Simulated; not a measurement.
# ClLuO4Bi2, r2SCAN +U: a self-consistent calculation at fixed positions

Program: an electronic-structure code (development build), plane waves with its own PAW datasets. The cell matches entry 1526508 of the Crystallography Open Database, at 1.026 times its volume per atom.

## Input

Lengths are in Å, energies in eV and positions fractional. Keys for the starting density, mixing and convergence are left out.

```yaml
crystal:
  lattice:
    - [3.856198, 0.0, 0.0]
    - [0.0, 3.856198, 0.0]
    - [0.0, 0.0, 8.932436]
  atoms:
    - { symbol: Cl, position: [0.0, 0.0, 0.5] }
    - { symbol: Lu, position: [0.0, 0.0, 0.0] }
    - { symbol: O, position: [0.5, 0.0, 0.848] }
    - { symbol: O, position: [0.0, 0.5, 0.848] }
    - { symbol: O, position: [0.5, 0.0, 0.152] }
    - { symbol: O, position: [0.0, 0.5, 0.152] }
    - { symbol: Bi, position: [0.5, 0.5, 0.7193] }
    - { symbol: Bi, position: [0.5, 0.5, 0.2807] }
kpoints:
  mp_grid: { grid: [5, 5, 2], shift: [0.5, 0.5, 0.0] }
magnetization:
  spin_polarized: false
scf:
  occupations: { method: fermi_dirac }
  lower_state_search: "off"
hamiltonian:
  pseudopotentials: { kind: paw }
  xc: r2scan
  hubbard:
    projectors: all-electron-ortho-atomic
    sites: [{ species: Lu, l: f, u_eff: 7.74 }]
basis:
  ecutwfc: 500
```

## Result

- Free energy: -42930.9002 eV per cell, -5366.3625 eV per atom (its zero depends on the PAW datasets)
- Energy extrapolated to zero smearing: -42930.9002 eV per cell
- Valence electrons: 86
- k-points at the start of the run: 12
- Spin: not polarised

Electrons near each atom are the smooth valence density's integral over a sphere (radii in Å: Cl 1.28, Lu 1.40, O 0.95, Bi 1.40). The spheres may overlap, only waves up to 11 Å⁻¹ are summed, and the values aren't ionic charges.

| Atom | Electrons |
|---|---|
| Cl 1 | 6.21 |
| Lu 2 | 22.88 |
| O 3 | 5.73 |
| O 4 | 5.73 |
| O 5 | 5.73 |
| O 6 | 5.73 |
| Bi 7 | 12.69 |
| Bi 8 | 12.69 |

Eigenvalues of the Hubbard occupation matrices (for one spin):

- Lu 2 4f: 1.00 1.00 1.00 1.00 1.00 1.00 1.00

Long-wave Fourier components of the smooth valence density, as its integral over the cell times exp(-iG·r), in electrons:

| h k l | d, Å | Re | Im |
|---|---|---|---|
| 0 0 1 | 8.932 | 25.4 | 0.00 |
| 0 0 2 | 4.466 | -1.25 | 0.00 |
| 0 1 0 | 3.856 | 4.75 | 0.00 |
| 1 0 0 | 3.856 | 4.75 | 0.00 |
| 0 1 1 | 3.540 | 18.0 | 0.00 |
| 0 1 -1 | 3.540 | 18.0 | 0.00 |
| 1 0 1 | 3.540 | 18.0 | 0.00 |
| 1 0 -1 | 3.540 | 18.0 | 0.00 |
| 0 0 3 | 2.978 | 4.78 | 0.00 |
| 0 1 2 | 2.919 | 34.4 | 0.00 |
| 0 1 -2 | 2.919 | 34.4 | 0.00 |
| 1 0 2 | 2.919 | 34.4 | 0.00 |
| 1 0 -2 | 2.919 | 34.4 | 0.00 |
| 1 1 0 | 2.727 | 16.3 | 0.00 |

This state isn't known to be the ground state.
